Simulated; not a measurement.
# Mg2, a composed functional: a self-consistent calculation at fixed positions

Program: an electronic-structure code (development build), plane waves with its own PAW datasets. The cell is a known structure type with other elements put in, then strained and with its atoms displaced. It was generated, and needn't be a real material.

## Input

Lengths are in Å, energies in eV and positions fractional. Keys for the starting density, mixing and convergence are left out.

```yaml
crystal:
  lattice:
    - [2.628047, 0.011717, -0.028931]
    - [1.324166, 2.303835, -0.024346]
    - [-0.054559, -0.021516, 4.958744]
  atoms:
    - { symbol: Mg, position: [0.589385, 0.749396, 0.2443] }
    - { symbol: Mg, position: [0.289974, 0.372127, 0.773679] }
kpoints:
  mp_grid: { grid: [8, 8, 4], shift: [0.5, 0.5, 0.0] }
magnetization:
  spin_polarized: false
scf:
  occupations: { method: fermi_dirac }
  lower_state_search: "off"
hamiltonian:
  pseudopotentials: { kind: paw }
  xc: { exchange: b88, correlation: pbe }
basis:
  ecutwfc: 420
```

## Result

- Free energy: -3850.4495 eV per cell, -1925.2247 eV per atom (its zero depends on the PAW datasets)
- Energy extrapolated to zero smearing: -3850.4397 eV per cell
- Valence electrons: 20
- k-points at the start of the run: 128
- Spin: not polarised

Electrons near each atom are the smooth valence density's integral over a sphere (radii in Å: Mg 1.40). The spheres may overlap, only waves up to 11 Å⁻¹ are summed, and the values aren't ionic charges.

| Atom | Electrons |
|---|---|
| Mg 1 | 9.41 |
| Mg 2 | 9.41 |

Long-wave Fourier components of the smooth valence density, as its integral over the cell times exp(-iG·r), in electrons:

| h k l | d, Å | Re | Im |
|---|---|---|---|
| 0 0 1 | 4.958 | 1.59 | -0.09 |
| 0 0 2 | 2.479 | -12.6 | 1.43 |
| 0 1 0 | 2.298 | -4.33 | 1.74 |
| 1 1 0 | 2.290 | -6.52 | 0.02 |
| 1 0 0 | 2.272 | -6.75 | -2.69 |
| 1 1 -1 | 2.097 | 9.37 | 0.50 |
| 0 1 -1 | 2.092 | -10.6 | 3.59 |
| 0 1 1 | 2.078 | 9.40 | -4.41 |
| 1 0 -1 | 2.078 | -9.11 | -4.24 |
| 1 1 1 | 2.060 | -10.4 | 0.62 |
| 1 0 1 | 2.054 | 8.27 | 2.76 |
| 1 1 -2 | 1.702 | 6.89 | 0.76 |
| 0 1 -2 | 1.692 | 1.98 | -0.55 |
| 1 0 -2 | 1.688 | 3.89 | 2.09 |

This state isn't known to be the ground state.
